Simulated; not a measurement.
# Pt3Tb2PrIn3, a composed functional: a self-consistent calculation at fixed positions

Program: an electronic-structure code (development build), plane waves with its own PAW datasets. The cell is a crystal's, with a point defect. It was generated, and needn't be a real material.

## Input

Lengths are in Å, energies in eV and positions fractional. Keys for the starting density, mixing and convergence are left out.

```yaml
crystal:
  lattice:
    - [7.772755, -0.04122, 0.020826]
    - [-3.922075, 6.704625, -0.00668]
    - [0.010428, 0.002158, 3.878879]
  atoms:
    - { symbol: Pt, position: [0.310678, 0.675718, 0.001435] }
    - { symbol: Pt, position: [0.656555, 0.314719, 0.014651] }
    - { symbol: Tb, position: [0.610418, 0.000282, 0.476494] }
    - { symbol: Tb, position: [0.44566, 0.434888, 0.498338] }
    - { symbol: Pr, position: [0.956215, 0.57807, 0.498246] }
    - { symbol: Pt, position: [0.034015, 0.029922, 0.467343] }
    - { symbol: In, position: [0.268514, 0.969795, 0.990324] }
    - { symbol: In, position: [0.752934, 0.784085, 0.084197] }
    - { symbol: In, position: [0.0182, 0.25075, 0.035405] }
kpoints:
  mp_grid: { grid: [3, 3, 5], shift: [0.5, 0.0, 0.0] }
magnetization:
  spin_polarized: false
scf:
  occupations: { method: fermi_dirac }
  lower_state_search: "off"
hamiltonian:
  pseudopotentials: { kind: paw }
  xc: { exchange: { rpw86: 0.46, rpbe: 0.54 }, correlation: lda }
basis:
  ecutwfc: 420
```

## Result

- Free energy: -82153.5619 eV per cell, -9128.1735 eV per atom (its zero depends on the PAW datasets)
- Energy extrapolated to zero smearing: -82153.0760 eV per cell
- Valence electrons: 144
- k-points at the start of the run: 23
- Spin: not polarised

Electrons near each atom are the smooth valence density's integral over a sphere (radii in Å: Pt 1.40, Tb 1.40, Pr 1.40, In 1.40). The spheres may overlap, only waves up to 11 Å⁻¹ are summed, and the values aren't ionic charges.

| Atom | Electrons |
|---|---|
| Pt 1 | 17.11 |
| Pt 2 | 17.12 |
| Tb 3 | 16.98 |
| Tb 4 | 16.91 |
| Pr 5 | 10.52 |
| Pt 6 | 17.22 |
| In 7 | 11.73 |
| In 8 | 11.74 |
| In 9 | 11.72 |

Long-wave Fourier components of the smooth valence density, as its integral over the cell times exp(-iG·r), in electrons:

| h k l | d, Å | Re | Im |
|---|---|---|---|
| 1 -1 0 | 6.750 | 1.78 | 3.04 |
| 1 0 0 | 6.688 | -7.43 | 1.83 |
| 0 1 0 | 6.684 | 7.79 | -3.20 |
| 2 -1 0 | 3.886 | 16.2 | -0.61 |
| 1 -2 0 | 3.884 | 8.66 | 10.1 |
| 0 0 1 | 3.879 | 4.62 | -12.5 |
| 1 1 0 | 3.848 | 21.1 | 1.96 |
| 2 -2 0 | 3.375 | 13.6 | 0.57 |
| 1 -1 1 | 3.369 | -15.9 | -6.71 |
| 1 0 1 | 3.363 | 5.77 | -8.41 |
| 1 -1 -1 | 3.357 | -22.6 | 3.14 |
| 0 1 1 | 3.357 | -6.55 | 0.42 |
| 0 1 -1 | 3.353 | -8.10 | 8.41 |
| 1 0 -1 | 3.348 | -6.18 | -3.97 |

This state isn't known to be the ground state.
